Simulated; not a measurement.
# As2Ag6Br6, r2SCAN: a self-consistent calculation at fixed positions

Program: an electronic-structure code (development build), plane waves with its own PAW datasets. The cell is a known structure type with other elements put in, at an estimated volume. It was generated, and needn't be a real material.

## Input

Lengths are in Å, energies in eV and positions fractional. Keys for the starting density, mixing and convergence are left out.

```yaml
crystal:
  lattice:
    - [5.878595, 3.394008, 3.038066]
    - [-5.878595, 3.394008, 3.038066]
    - [0.0, -6.788016, 3.038066]
  atoms:
    - { symbol: As, position: [0.0, 0.0, 0.0] }
    - { symbol: As, position: [0.5, 0.5, 0.5] }
    - { symbol: Ag, position: [0.4789, 0.2835, 0.9216] }
    - { symbol: Ag, position: [0.9216, 0.4789, 0.2835] }
    - { symbol: Ag, position: [0.2835, 0.9216, 0.4789] }
    - { symbol: Ag, position: [0.4216, 0.7835, 0.9789] }
    - { symbol: Ag, position: [0.7835, 0.9789, 0.4216] }
    - { symbol: Ag, position: [0.9789, 0.4216, 0.7835] }
    - { symbol: Br, position: [0.5819, 0.2462, 0.2717] }
    - { symbol: Br, position: [0.2717, 0.5819, 0.2462] }
    - { symbol: Br, position: [0.2462, 0.2717, 0.5819] }
    - { symbol: Br, position: [0.7717, 0.7462, 0.0819] }
    - { symbol: Br, position: [0.7462, 0.0819, 0.7717] }
    - { symbol: Br, position: [0.0819, 0.7717, 0.7462] }
kpoints:
  mp_grid: { grid: [3, 3, 3], shift: [0.0, 0.0, 0.0] }
magnetization:
  spin_polarized: false
scf:
  occupations: { method: fermi_dirac, width: 0.1285 }
  lower_state_search: "off"
hamiltonian:
  pseudopotentials: { kind: paw }
  xc: r2scan
basis:
  ecutwfc: 500
```

## Result

- Free energy: -72104.3110 eV per cell, -5150.3079 eV per atom (its zero depends on the PAW datasets)
- Energy extrapolated to zero smearing: -72104.0092 eV per cell
- Valence electrons: 186
- k-points at the start of the run: 6
- Spin: not polarised

Electrons near each atom are the smooth valence density's integral over a sphere (radii in Å: As 1.40, Ag 1.40, Br 1.40). The spheres may overlap, only waves up to 11 Å⁻¹ are summed, and the values aren't ionic charges.

| Atom | Electrons |
|---|---|
| As 1 | 13.85 |
| As 2 | 13.85 |
| Ag 3 | 17.91 |
| Ag 4 | 17.91 |
| Ag 5 | 17.91 |
| Ag 6 | 17.91 |
| Ag 7 | 17.91 |
| Ag 8 | 17.91 |
| Br 9 | 6.13 |
| Br 10 | 6.13 |
| Br 11 | 6.13 |
| Br 12 | 6.13 |
| Br 13 | 6.13 |
| Br 14 | 6.13 |

Long-wave Fourier components of the smooth valence density, as its integral over the cell times exp(-iG·r), in electrons:

| h k l | d, Å | Re | Im |
|---|---|---|---|
| 0 1 -1 | 5.879 | -14.4 | 0.00 |
| 1 0 -1 | 5.879 | -14.4 | 0.00 |
| 1 -1 0 | 5.879 | -14.4 | 0.00 |
| 0 1 1 | 4.160 | 10.6 | -1.17 |
| 1 0 1 | 4.160 | 10.6 | -1.17 |
| 1 1 0 | 4.160 | 10.6 | -1.17 |
| 1 -2 0 | 3.545 | 34.3 | 16.7 |
| 2 -1 0 | 3.545 | -34.3 | 16.7 |
| 0 1 -2 | 3.545 | 34.3 | 16.7 |
| 0 2 -1 | 3.545 | -34.3 | 16.7 |
| 1 0 -2 | 3.545 | -34.3 | -16.7 |
| 2 0 -1 | 3.545 | 34.3 | -16.7 |
| 0 0 2 | 3.396 | 28.0 | 36.7 |
| 0 2 0 | 3.396 | 28.0 | 36.7 |

This state isn't known to be the ground state.
